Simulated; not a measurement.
# Zn2P2Ca, a composed functional: a self-consistent calculation at fixed positions

Program: an electronic-structure code (development build), plane waves with its own PAW datasets. The cell is strained, with displaced atoms. It was generated, and needn't be a real material.

## Input

Lengths are in Å, energies in eV and positions fractional. Keys for the starting density, mixing and convergence are left out.

```yaml
crystal:
  lattice:
    - [2.050289, 3.3988, -0.004128]
    - [-2.033442, 3.389073, -0.090122]
    - [0.145581, -0.092121, 6.981249]
  atoms:
    - { symbol: Zn, position: [0.344106, 0.309983, 0.627824] }
    - { symbol: Zn, position: [0.655398, 0.600815, 0.397971] }
    - { symbol: P, position: [0.336488, 0.335994, 0.297423] }
    - { symbol: P, position: [0.612487, 0.727534, 0.739533] }
    - { symbol: Ca, position: [0.860106, 0.168277, 0.018621] }
kpoints:
  mp_grid: { grid: [5, 5, 3], shift: [0.0, 0.5, 0.5] }
magnetization:
  spin_polarized: false
scf:
  occupations: { method: fermi_dirac }
  lower_state_search: "off"
hamiltonian:
  pseudopotentials: { kind: paw }
  xc: { exchange: { pbe: 0.44, rpw86: 0.56 }, correlation: lyp }
basis:
  ecutwfc: 420
```

## Result

- Free energy: -10030.1197 eV per cell, -2006.0239 eV per atom (its zero depends on the PAW datasets)
- Energy extrapolated to zero smearing: -10030.1194 eV per cell
- Valence electrons: 44
- k-points at the start of the run: 38
- Spin: not polarised

Electrons near each atom are the smooth valence density's integral over a sphere (radii in Å: Zn 1.40, P 1.39, Ca 1.40). The spheres may overlap, only waves up to 11 Å⁻¹ are summed, and the values aren't ionic charges.

| Atom | Electrons |
|---|---|
| Zn 1 | 11.60 |
| Zn 2 | 11.66 |
| P 3 | 4.93 |
| P 4 | 4.77 |
| Ca 5 | 8.49 |

Long-wave Fourier components of the smooth valence density, as its integral over the cell times exp(-iG·r), in electrons:

| h k l | d, Å | Re | Im |
|---|---|---|---|
| 0 0 1 | 6.975 | -9.46 | 0.52 |
| 1 0 0 | 3.506 | -9.40 | 4.35 |
| 0 1 0 | 3.489 | -9.21 | -8.24 |
| 0 0 2 | 3.487 | 3.75 | -0.75 |
| 1 1 0 | 3.393 | -1.75 | -2.55 |
| 0 1 -1 | 3.184 | 6.63 | -5.53 |
| 1 0 1 | 3.161 | 18.3 | 2.67 |
| 1 0 -1 | 3.105 | 4.26 | 5.61 |
| 1 1 -1 | 3.084 | 16.5 | 4.64 |
| 0 1 1 | 3.059 | 15.3 | -0.92 |
| 1 1 1 | 3.019 | 2.45 | -3.55 |
| 0 1 -2 | 2.530 | 13.1 | 1.14 |
| 1 0 2 | 2.500 | -7.55 | 4.90 |
| 1 1 -2 | 2.466 | -6.98 | -5.79 |

This state isn't known to be the ground state.
